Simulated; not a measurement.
# Rb3Au3Sb2, PBEsol with spin-orbit coupling: a self-consistent calculation at fixed positions

Program: an electronic-structure code (development build), plane waves with its own PAW datasets. The cell is strained, with displaced atoms. It was generated, and needn't be a real material.

## Input

Lengths are in Å, energies in eV and positions fractional. Keys for the starting density, mixing and convergence are left out.

```yaml
crystal:
  lattice:
    - [3.215805, 5.638328, -0.070492]
    - [-3.171062, 5.612495, -0.002995]
    - [-3.261718, 1.814607, 7.426502]
  atoms:
    - { symbol: Rb, position: [0.487645, 0.008036, 0.502932] }
    - { symbol: Rb, position: [0.072166, 0.848267, 0.242935] }
    - { symbol: Rb, position: [0.926983, 0.145997, 0.768827] }
    - { symbol: Au, position: [0.489996, 0.512829, 0.996291] }
    - { symbol: Au, position: [0.999365, 0.502042, 0.000257] }
    - { symbol: Au, position: [0.488642, 0.010795, 0.997113] }
    - { symbol: Sb, position: [0.255052, 0.494429, 0.747639] }
    - { symbol: Sb, position: [0.75143, 0.490044, 0.264732] }
kpoints:
  mp_grid: { grid: [4, 4, 3], shift: [0.5, 0.5, 0.0] }
magnetization:
  noncollinear: true
  spin_orbit: true
scf:
  occupations: { method: fermi_dirac }
hamiltonian:
  pseudopotentials: { kind: paw_fr }
  xc: pbesol
basis:
  ecutwfc: 420
```

## Result

- Free energy: -61607.9625 eV per cell, -7700.9953 eV per atom (its zero depends on the PAW datasets)
- Energy extrapolated to zero smearing: -61607.9620 eV per cell
- Valence electrons: 114
- k-points at the start of the run: 24
- Spin: spinor wavefunctions, with every site's spin moment under 0.01 μB

Electrons near each atom are the smooth valence density's integral over a sphere (radii in Å: Rb 1.40, Au 1.40, Sb 1.40). The spheres may overlap, only waves up to 11 Å⁻¹ are summed, and the values aren't ionic charges.

| Atom | Electrons |
|---|---|
| Rb 1 | 7.43 |
| Rb 2 | 7.47 |
| Rb 3 | 7.47 |
| Au 4 | 17.83 |
| Au 5 | 17.78 |
| Au 6 | 17.86 |
| Sb 7 | 13.29 |
| Sb 8 | 13.19 |

Long-wave Fourier components of the smooth valence density, as its integral over the cell times exp(-iG·r), in electrons:

| h k l | d, Å | Re | Im |
|---|---|---|---|
| 0 0 1 | 7.403 | 44.6 | 0.83 |
| 1 1 0 | 5.470 | -10.4 | -0.13 |
| 0 1 1 | 5.385 | -10.5 | 0.62 |
| 1 0 0 | 5.374 | -11.0 | -2.58 |
| 1 0 -1 | 5.030 | -27.1 | -0.95 |
| 1 1 1 | 4.992 | -26.8 | 0.11 |
| 0 1 0 | 4.931 | -25.9 | -0.95 |
| 1 1 -1 | 3.977 | 8.51 | 1.19 |
| 0 1 2 | 3.943 | 7.70 | -0.56 |
| 1 0 1 | 3.886 | 8.75 | -3.27 |
| 0 0 2 | 3.702 | 15.3 | 3.29 |
| 1 0 -2 | 3.515 | -23.6 | -1.62 |
| 1 1 2 | 3.465 | -24.0 | 0.40 |
| 0 1 -1 | 3.445 | -23.7 | 0.24 |

This state isn't known to be the ground state.
